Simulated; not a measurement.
# Cu10Li4, PBE: a self-consistent calculation at fixed positions

Program: an electronic-structure code (development build), plane waves with its own PAW datasets. The cell is a known structure type with other elements put in, at an estimated volume. It was generated, and needn't be a real material.

## Input

Lengths are in Å, energies in eV and positions fractional. Keys for the starting density, mixing and convergence are left out.

```yaml
crystal:
  lattice:
    - [8.45544458, 0.0, 0.0]
    - [0.0, 8.45544458, 0.0]
    - [0.0, 0.0, 2.57185737]
  atoms:
    - { symbol: Cu, position: [0.2954, 0.4324, 0.0] }
    - { symbol: Cu, position: [0.5676, 0.2954, 0.0] }
    - { symbol: Cu, position: [0.7046, 0.5676, 0.0] }
    - { symbol: Cu, position: [0.4324, 0.7046, 0.0] }
    - { symbol: Cu, position: [0.7954, 0.0676, 0.0] }
    - { symbol: Cu, position: [0.0676, 0.2046, 0.0] }
    - { symbol: Cu, position: [0.2046, 0.9324, 0.0] }
    - { symbol: Cu, position: [0.9324, 0.7954, 0.0] }
    - { symbol: Li, position: [0.172, 0.672, 0.5] }
    - { symbol: Li, position: [0.328, 0.172, 0.5] }
    - { symbol: Li, position: [0.828, 0.328, 0.5] }
    - { symbol: Li, position: [0.672, 0.828, 0.5] }
    - { symbol: Cu, position: [0.0, 0.5, 0.0] }
    - { symbol: Cu, position: [0.5, 0.0, 0.0] }
kpoints:
  mp_grid: { grid: [2, 2, 7], shift: [0.0, 0.0, 0.0] }
magnetization:
  spin_polarized: false
scf:
  occupations: { method: fermi_dirac, width: 0.0913 }
hamiltonian:
  pseudopotentials: { kind: paw }
  xc: pbe
basis:
  ecutwfc: 420
```

## Result

- Free energy: -67068.1692 eV per cell, -4790.5835 eV per atom (its zero depends on the PAW datasets)
- Energy extrapolated to zero smearing: -67068.0855 eV per cell
- Valence electrons: 202
- k-points at the start of the run: 12
- Spin: not polarised

Electrons near each atom are the smooth valence density's integral over a sphere (radii in Å: Cu 1.40, Li 1.40). The spheres may overlap, only waves up to 11 Å⁻¹ are summed, and the values aren't ionic charges.

| Atom | Electrons |
|---|---|
| Cu 1 | 18.47 |
| Cu 2 | 18.47 |
| Cu 3 | 18.47 |
| Cu 4 | 18.47 |
| Cu 5 | 18.47 |
| Cu 6 | 18.47 |
| Cu 7 | 18.47 |
| Cu 8 | 18.47 |
| Li 9 | 3.29 |
| Li 10 | 3.29 |
| Li 11 | 3.29 |
| Li 12 | 3.29 |
| Cu 13 | 18.58 |
| Cu 14 | 18.58 |

Long-wave Fourier components of the smooth valence density, as its integral over the cell times exp(-iG·r), in electrons:

| h k l | d, Å | Re | Im |
|---|---|---|---|
| 1 1 0 | 5.979 | -1.36 | 0.00 |
| 1 -1 0 | 5.979 | -1.36 | 0.00 |
| 0 2 0 | 4.228 | 16.0 | 0.00 |
| 2 0 0 | 4.228 | 16.0 | 0.00 |
| 1 2 0 | 3.781 | 25.5 | 0.00 |
| 1 -2 0 | 3.781 | -25.5 | 0.00 |
| 2 1 0 | 3.781 | -25.5 | 0.00 |
| 2 -1 0 | 3.781 | 25.5 | 0.00 |
| 2 2 0 | 2.990 | -33.2 | 0.00 |
| 2 -2 0 | 2.990 | -33.2 | 0.00 |
| 1 3 0 | 2.674 | -57.4 | 0.00 |
| 1 -3 0 | 2.674 | -57.4 | 0.00 |
| 3 1 0 | 2.674 | -57.4 | 0.00 |
| 3 -1 0 | 2.674 | -57.4 | 0.00 |

This state isn't known to be the ground state.
